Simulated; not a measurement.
# Ba3Cd2Sb4, PBEsol: a self-consistent calculation at fixed positions

Program: an electronic-structure code (development build), plane waves with its own PAW datasets. The cell is strained, with displaced atoms. It was generated, and needn't be a real material.

## Input

Lengths are in Å, energies in eV and positions fractional. Keys for the starting density, mixing and convergence are left out.

```yaml
crystal:
  lattice:
    - [0.070953, 4.836392, -0.008299]
    - [8.746474, -2.288205, 0.082687]
    - [2.798129, 0.054473, -6.993427]
  atoms:
    - { symbol: Ba, position: [0.132891, 0.275892, 0.415493] }
    - { symbol: Ba, position: [0.849852, 0.717913, 0.590357] }
    - { symbol: Ba, position: [0.990891, 0.996614, 0.993408] }
    - { symbol: Cd, position: [0.322254, 0.671788, 0.962206] }
    - { symbol: Cd, position: [0.664002, 0.335718, 0.029935] }
    - { symbol: Sb, position: [0.225053, 0.422172, 0.806005] }
    - { symbol: Sb, position: [0.779838, 0.587937, 0.177982] }
    - { symbol: Sb, position: [0.521349, 0.995696, 0.681559] }
    - { symbol: Sb, position: [0.526233, 0.999984, 0.323223] }
kpoints:
  mp_grid: { grid: [4, 3, 3], shift: [0.0, 0.0, 0.0] }
magnetization:
  spin_polarized: false
scf:
  occupations: { method: gaussian, width: 0.1163 }
  lower_state_search: "off"
hamiltonian:
  pseudopotentials: { kind: paw }
  xc: pbesol
basis:
  ecutwfc: 420
```

## Result

- Free energy: -59595.1719 eV per cell, -6621.6858 eV per atom (its zero depends on the PAW datasets)
- Energy extrapolated to zero smearing: -59595.1680 eV per cell
- Valence electrons: 130
- k-points at the start of the run: 19
- Spin: not polarised

Electrons near each atom are the smooth valence density's integral over a sphere (radii in Å: Ba 1.40, Cd 1.40, Sb 1.40). The spheres may overlap, only waves up to 11 Å⁻¹ are summed, and the values aren't ionic charges.

| Atom | Electrons |
|---|---|
| Ba 1 | 7.36 |
| Ba 2 | 7.37 |
| Ba 3 | 7.40 |
| Cd 4 | 18.81 |
| Cd 5 | 18.78 |
| Sb 6 | 13.21 |
| Sb 7 | 13.21 |
| Sb 8 | 13.26 |
| Sb 9 | 13.23 |

Long-wave Fourier components of the smooth valence density, as its integral over the cell times exp(-iG·r), in electrons:

| h k l | d, Å | Re | Im |
|---|---|---|---|
| 0 1 0 | 8.181 | -9.53 | 1.71 |
| 0 0 1 | 7.018 | 29.3 | 2.17 |
| 0 1 1 | 6.652 | -30.6 | 0.51 |
| 1 0 0 | 4.670 | -21.4 | 3.57 |
| 1 -1 0 | 4.604 | -18.8 | 3.27 |
| 0 1 -1 | 4.570 | -24.4 | 1.91 |
| 0 2 1 | 4.272 | -17.8 | 0.99 |
| 1 0 1 | 4.096 | 17.7 | -1.32 |
| 0 2 0 | 4.090 | 12.2 | 0.49 |
| 1 -1 -1 | 4.036 | 15.9 | -3.16 |
| 0 1 2 | 3.756 | -5.36 | 1.35 |
| 1 0 -1 | 3.709 | -25.2 | -0.40 |
| 1 -1 1 | 3.687 | -24.2 | -4.22 |
| 1 1 0 | 3.666 | -6.85 | 3.80 |

This state isn't known to be the ground state.
